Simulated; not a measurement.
# C2H4Cl2F2, PBE: a self-consistent calculation at fixed positions

Program: an electronic-structure code (development build), plane waves with its own PAW datasets. The cell matches entry 2013049 of the Crystallography Open Database, at 1.022 times its volume per atom.

## Input

Lengths are in Å, energies in eV and positions fractional. Keys for the starting density, mixing and convergence are left out.

```yaml
crystal:
  lattice:
    - [6.817789, 0.0, 0.0]
    - [0.0, 4.17846, 0.0]
    - [-1.580152, 0.0, 4.80466]
  atoms:
    - { symbol: C, position: [0.1916, 0.8602, 0.3506] }
    - { symbol: C, position: [0.8084, 0.3602, 0.6494] }
    - { symbol: H, position: [0.15, 0.6089, 0.292] }
    - { symbol: H, position: [0.85, 0.1089, 0.708] }
    - { symbol: H, position: [0.265, 0.894, 0.572] }
    - { symbol: H, position: [0.735, 0.394, 0.428] }
    - { symbol: Cl, position: [0.3661, 0.9939, 0.1699] }
    - { symbol: Cl, position: [0.6339, 0.4939, 0.8301] }
    - { symbol: F, position: [0.014, 0.0425, 0.2628] }
    - { symbol: F, position: [0.986, 0.5425, 0.7372] }
kpoints:
  mp_grid: { grid: [3, 4, 4], shift: [0.0, 0.5, 0.0] }
magnetization:
  spin_polarized: false
scf:
  occupations: { method: fermi_dirac }
  lower_state_search: "off"
hamiltonian:
  pseudopotentials: { kind: paw }
  xc: pbe
basis:
  ecutwfc: 420
```

## Result

- Free energy: -4341.6139 eV per cell, -434.1614 eV per atom (its zero depends on the PAW datasets)
- Energy extrapolated to zero smearing: -4341.6139 eV per cell
- Valence electrons: 40
- k-points at the start of the run: 14
- Spin: not polarised

Electrons near each atom are the smooth valence density's integral over a sphere (radii in Å: C 1.06, H 0.66, Cl 1.28, F 0.96). The spheres may overlap, only waves up to 11 Å⁻¹ are summed, and the values aren't ionic charges.

| Atom | Electrons |
|---|---|
| C 1 | 4.68 |
| C 2 | 4.68 |
| H 3 | 0.86 |
| H 4 | 0.86 |
| H 5 | 0.89 |
| H 6 | 0.89 |
| Cl 7 | 6.32 |
| Cl 8 | 6.32 |
| F 9 | 6.81 |
| F 10 | 6.81 |

Long-wave Fourier components of the smooth valence density, as its integral over the cell times exp(-iG·r), in electrons:

| h k l | d, Å | Re | Im |
|---|---|---|---|
| 1 0 0 | 6.476 | 8.51 | 0.00 |
| 0 0 1 | 4.805 | -1.44 | 0.00 |
| 1 0 -1 | 4.609 | 7.29 | 0.00 |
| 1 1 0 | 3.511 | 5.28 | -10.3 |
| 1 -1 0 | 3.511 | -5.28 | -10.3 |
| 1 0 1 | 3.386 | -15.0 | 0.00 |
| 2 0 0 | 3.238 | 4.81 | 0.00 |
| 2 0 -1 | 3.186 | 1.04 | 0.00 |
| 0 1 1 | 3.153 | 0.71 | -18.0 |
| 0 1 -1 | 3.153 | -0.71 | 18.0 |
| 1 1 -1 | 3.096 | -1.26 | 6.30 |
| 1 -1 -1 | 3.096 | 1.26 | 6.30 |
| 1 1 1 | 2.631 | -3.89 | -6.44 |
| 1 -1 1 | 2.631 | 3.89 | -6.44 |

This state isn't known to be the ground state.
